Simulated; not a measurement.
# Pr2Mn2TiC, r2SCAN +U: a self-consistent calculation at fixed positions

Program: an electronic-structure code (development build), plane waves with its own PAW datasets. The cell is a known structure type with other elements put in, at an estimated volume. It was generated, and needn't be a real material.

## Input

Lengths are in Å, energies in eV and positions fractional. Keys for the starting density, mixing and convergence are left out.

```yaml
crystal:
  lattice:
    - [-2.1115333, 3.12725781, 4.52274043]
    - [4.22306559, 0.0, 0.0]
    - [2.1115333, 3.12725781, -4.52274043]
  atoms:
    - { symbol: Pr, position: [0.19019, 0.69019, 0.80981], spin: 2.0 }
    - { symbol: Pr, position: [0.80981, 0.30981, 0.19019], spin: -2.0 }
    - { symbol: Mn, position: [0.29263, 0.0, 0.29263], spin: 4.5 }
    - { symbol: Mn, position: [0.70737, 0.0, 0.70737], spin: -4.5 }
    - { symbol: Ti, position: [0.5, 0.5, 0.5], spin: 1.0 }
    - { symbol: C, position: [0.0, 0.0, 0.0], spin: 0.0 }
kpoints:
  mp_grid: { grid: [4, 5, 4], shift: [0.0, 0.5, 0.0] }
magnetization:
  spin_polarized: true
scf:
  occupations: { method: fermi_dirac }
hamiltonian:
  pseudopotentials: { kind: paw }
  xc: r2scan
  hubbard:
    projectors: all-electron-ortho-atomic
    sites:
      - { species: Mn, l: d, u: 4.86, j: 0.79 }
      - { species: Ti, l: d, u: 7.63, j: 0.91 }
basis:
  ecutwfc: 500
```

## Result

- Free energy: -24453.1454 eV per cell, -4075.5242 eV per atom (its zero depends on the PAW datasets)
- Energy extrapolated to zero smearing: -24453.0270 eV per cell
- Valence electrons: 72
- k-points at the start of the run: 42
- Spin: collinear
- Total spin moment of the cell: about 1.5 μB

Electrons near each atom are the smooth valence density's integral over a sphere (radii in Å: Pr 1.40, Mn 1.40, Ti 1.40, C 1.06). The spheres may overlap, only waves up to 11 Å⁻¹ are summed, and the values aren't ionic charges. The spin moments are the program's own, from other spheres that don't overlap.

| Atom | Electrons | Spin moment, μB |
|---|---|---|
| Pr 1 | 10.49 | 2.34 |
| Pr 2 | 10.51 | 2.38 |
| Mn 3 | 14.85 | -3.21 |
| Mn 4 | 14.85 | -3.21 |
| Ti 5 | 11.11 | 1.82 |
| C 6 | 3.98 | 0.21 |

Long-wave Fourier components of the smooth valence density, as its integral over the cell times exp(-iG·r), in electrons:

| h k l | d, Å | Re | Im |
|---|---|---|---|
| 0 0 1 | 5.144 | -6.43 | -0.01 |
| 1 0 0 | 5.144 | -6.43 | 0.01 |
| 1 0 -1 | 4.523 | 25.2 | 0.01 |
| 0 1 0 | 3.827 | 12.4 | -0.01 |
| 1 -1 -1 | 3.827 | 12.4 | -0.02 |
| 0 1 1 | 3.500 | -8.71 | 0.00 |
| 1 -1 0 | 3.500 | -8.71 | 0.00 |
| 1 0 1 | 3.127 | 4.05 | 0.00 |
| 0 1 -1 | 2.768 | 11.2 | -0.01 |
| 1 1 0 | 2.768 | 11.2 | 0.00 |
| 1 -1 -2 | 2.768 | 11.2 | 0.00 |
| 2 -1 -1 | 2.768 | 11.2 | 0.00 |
| 1 0 -2 | 2.716 | -18.5 | -0.02 |
| 2 0 -1 | 2.716 | -18.5 | -0.02 |

This state isn't known to be the ground state. An open f shell has many self-consistent states, and a run often ends in a higher one.
